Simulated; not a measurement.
# FeSnCu2S4, a composed functional: a self-consistent calculation at fixed positions

Program: an electronic-structure code (development build), plane waves with its own PAW datasets. The cell is a slab in vacuum. It was generated, and needn't be a real material.

## Input

Lengths are in Å, energies in eV and positions fractional. Keys for the starting density, mixing and convergence are left out.

```yaml
crystal:
  lattice:
    - [5.559247, 0.0, 0.0]
    - [2.78163, 6.141731, 0.0]
    - [0.0, 0.0, 21.17529339]
  atoms:
    - { symbol: Fe, position: [0.862644, 0.171807, 0.50314905] }
    - { symbol: Sn, position: [0.322437, 0.371117, 0.5985888] }
    - { symbol: Cu, position: [0.502614, 0.79257, 0.53975023] }
    - { symbol: Cu, position: [0.252572, 0.528664, 0.43333782] }
    - { symbol: S, position: [0.235007, 0.106371, 0.57809795] }
    - { symbol: S, position: [0.094712, 0.279429, 0.4014112] }
    - { symbol: S, position: [0.834168, 0.884707, 0.46088261] }
    - { symbol: S, position: [0.542057, 0.48394, 0.51574392] }
kpoints:
  mp_grid: { grid: [4, 3, 1], shift: [0.0, 0.0, 0.0] }
magnetization:
  spin_polarized: false
scf:
  occupations: { method: fermi_dirac, width: 0.1362 }
  lower_state_search: "off"
hamiltonian:
  pseudopotentials: { kind: paw }
  xc: { exchange: slater, correlation: lyp }
efield:
  axis: 3
  dipole_correction: true
  amplitude: -0.049
basis:
  ecutwfc: 420
```

## Result

- Free energy: -26669.4312 eV per cell, -3333.6789 eV per atom (its zero depends on the PAW datasets)
- Energy extrapolated to zero smearing: -26669.1115 eV per cell
- Valence electrons: 92
- k-points at the start of the run: 7
- Spin: not polarised

Electrons near each atom are the smooth valence density's integral over a sphere (radii in Å: Fe 1.40, Sn 1.40, Cu 1.40, S 1.32). The spheres may overlap, only waves up to 11 Å⁻¹ are summed, and the values aren't ionic charges.

| Atom | Electrons |
|---|---|
| Fe 1 | 15.60 |
| Sn 2 | 12.53 |
| Cu 3 | 18.67 |
| Cu 4 | 18.30 |
| S 5 | 5.61 |
| S 6 | 4.93 |
| S 7 | 5.07 |
| S 8 | 5.65 |

Long-wave Fourier components of the smooth valence density, as the integral over the cell of the density times exp(-iG·r), in electrons:

| h k l | d, Å | Re | Im |
|---|---|---|---|
| 0 0 1 | 21.175 | -84.2 | 3.77 |
| 0 0 2 | 10.588 | 63.7 | -5.98 |
| 0 0 3 | 7.058 | -37.8 | 6.08 |
| 0 1 0 | 6.142 | -12.2 | -6.44 |
| 0 1 1 | 5.899 | 11.3 | 8.83 |
| 0 1 -1 | 5.899 | 7.88 | -0.15 |
| 0 1 2 | 5.313 | -5.04 | -8.17 |
| 0 1 -2 | 5.313 | -0.76 | 9.52 |
| 0 0 4 | 5.294 | 14.1 | -4.76 |
| 1 1 0 | 5.065 | 6.19 | 4.46 |
| 1 0 0 | 5.064 | -11.0 | -18.1 |
| 1 1 1 | 4.926 | -1.74 | -5.56 |
| 1 1 -1 | 4.926 | -13.5 | 0.60 |
| 1 0 1 | 4.925 | 10.5 | 4.23 |

This state isn't known to be the ground state. Spin polarisation was switched off, and a magnetic state may lie much lower.
